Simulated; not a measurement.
# SNa2, r2SCAN: a self-consistent calculation at fixed positions

Program: an electronic-structure code (development build), plane waves with its own PAW datasets. The cell is a known structure type with other elements put in, at an estimated volume. It was generated, and needn't be a real material.

## Input

Lengths are in Å, energies in eV and positions fractional. Keys for the starting density, mixing and convergence are left out.

```yaml
crystal:
  lattice:
    - [0.0, 2.976356, 2.976356]
    - [2.976356, 0.0, 2.976356]
    - [2.976356, 2.976356, 0.0]
  atoms:
    - { symbol: S, position: [0.0, 0.0, 0.0] }
    - { symbol: Na, position: [0.25, 0.25, 0.25] }
    - { symbol: Na, position: [0.75, 0.75, 0.75] }
kpoints:
  mp_grid: { grid: [5, 5, 5], shift: [0.0, 0.0, 0.0] }
magnetization:
  spin_polarized: false
scf:
  occupations: { method: methfessel_paxton, width: 0.0187 }
  lower_state_search: "off"
hamiltonian:
  pseudopotentials: { kind: paw }
  xc: r2scan
basis:
  ecutwfc: 500
```

## Result

- Free energy: -3886.2733 eV per cell, -1295.4244 eV per atom (its zero depends on the PAW datasets)
- Energy extrapolated to zero smearing: -3886.2733 eV per cell
- Valence electrons: 24
- k-points at the start of the run: 10
- Spin: not polarised

Electrons near each atom are the smooth valence density's integral over a sphere (radii in Å: S 1.32, Na 1.40). The spheres may overlap, only waves up to 11 Å⁻¹ are summed, and the values aren't ionic charges.

| Atom | Electrons |
|---|---|
| S 1 | 5.53 |
| Na 2 | 8.57 |
| Na 3 | 8.57 |

Long-wave Fourier components of the smooth valence density, as its integral over the cell times exp(-iG·r), in electrons:

| h k l | d, Å | Re | Im |
|---|---|---|---|
| 0 0 1 | 3.437 | 3.43 | 0.00 |
| 0 1 0 | 3.437 | 3.43 | 0.00 |
| 1 0 0 | 3.437 | 3.43 | 0.00 |
| 1 1 1 | 3.437 | 3.43 | 0.00 |
| 0 1 1 | 2.976 | -10.6 | 0.00 |
| 1 0 1 | 2.976 | -10.6 | 0.00 |
| 1 1 0 | 2.976 | -10.6 | 0.00 |
| 1 2 1 | 2.105 | 12.0 | 0.00 |
| 2 1 1 | 2.105 | 12.0 | 0.00 |
| 0 1 -1 | 2.105 | 12.0 | 0.00 |
| 1 0 -1 | 2.105 | 12.0 | 0.00 |
| 1 1 2 | 2.105 | 12.0 | 0.00 |
| 1 -1 0 | 2.105 | 12.0 | 0.00 |
| 0 1 2 | 1.795 | 0.34 | 0.00 |

This state isn't known to be the ground state.
